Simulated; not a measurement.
# B6Ce3C3, PBE: a self-consistent calculation at fixed positions

Program: an electronic-structure code (development build), plane waves with its own PAW datasets. The cell is strained, with displaced atoms. It was generated, and needn't be a real material.

## Input

Lengths are in Å, energies in eV and positions fractional. Keys for the starting density, mixing and convergence are left out.

```yaml
crystal:
  lattice:
    - [3.342104, 1.936837, 3.758517]
    - [-3.333528, 1.929873, 3.754503]
    - [-0.001743, -3.883049, 3.764821]
  atoms:
    - { symbol: B, position: [0.757638, 0.233456, 0.487715] }
    - { symbol: B, position: [0.503968, 0.773357, 0.211671] }
    - { symbol: B, position: [0.22279, 0.50121, 0.774718] }
    - { symbol: B, position: [0.231425, 0.773588, 0.494808] }
    - { symbol: B, position: [0.511976, 0.222806, 0.765182] }
    - { symbol: B, position: [0.762889, 0.507309, 0.234141] }
    - { symbol: Ce, position: [0.9966, 0.999101, 0.998272] }
    - { symbol: C, position: [0.992989, 0.008111, 0.488861] }
    - { symbol: C, position: [0.501993, 0.99511, 0.998257] }
    - { symbol: C, position: [0.995529, 0.492578, 0.008533] }
    - { symbol: Ce, position: [0.32141, 0.315819, 0.309877] }
    - { symbol: Ce, position: [0.680529, 0.683671, 0.685905] }
kpoints:
  mp_grid: { grid: [4, 4, 4], shift: [0.0, 0.0, 0.0] }
magnetization:
  spin_polarized: false
scf:
  occupations: { method: fermi_dirac }
  lower_state_search: "off"
hamiltonian:
  pseudopotentials: { kind: paw }
  xc: pbe
basis:
  ecutwfc: 420
```

## Result

- Free energy: -21421.0506 eV per cell, -1785.0876 eV per atom (its zero depends on the PAW datasets)
- Energy extrapolated to zero smearing: -21420.9008 eV per cell
- Valence electrons: 66
- k-points at the start of the run: 36
- Spin: not polarised

Electrons near each atom are the smooth valence density's integral over a sphere (radii in Å: B 1.15, Ce 1.40, C 1.06). The spheres may overlap, only waves up to 11 Å⁻¹ are summed, and the values aren't ionic charges.

| Atom | Electrons |
|---|---|
| B 1 | 3.42 |
| B 2 | 3.50 |
| B 3 | 3.23 |
| B 4 | 3.20 |
| B 5 | 3.31 |
| B 6 | 3.42 |
| Ce 7 | 9.35 |
| C 8 | 4.06 |
| C 9 | 4.21 |
| C 10 | 4.11 |
| Ce 11 | 9.46 |
| Ce 12 | 9.46 |

Long-wave Fourier components of the smooth valence density, as its integral over the cell times exp(-iG·r), in electrons:

| h k l | d, Å | Re | Im |
|---|---|---|---|
| 0 0 1 | 5.176 | 2.09 | -0.60 |
| 1 0 0 | 5.154 | 0.84 | 0.79 |
| 0 1 0 | 5.142 | 1.63 | -0.07 |
| 1 0 1 | 4.043 | -2.44 | -0.25 |
| 1 1 0 | 4.043 | -2.30 | -0.04 |
| 0 1 1 | 4.042 | -2.77 | 0.43 |
| 1 1 1 | 3.759 | -1.65 | -0.34 |
| 1 0 -1 | 3.356 | 9.72 | 0.02 |
| 0 1 -1 | 3.350 | 9.80 | 0.17 |
| 1 -1 0 | 3.338 | 9.46 | 0.24 |
| 1 1 -1 | 2.814 | -3.89 | -0.08 |
| 1 -1 -1 | 2.807 | -3.03 | 0.70 |
| 1 -1 1 | 2.803 | -3.48 | 0.16 |
| 0 0 2 | 2.588 | 2.54 | 0.08 |

This state isn't known to be the ground state.
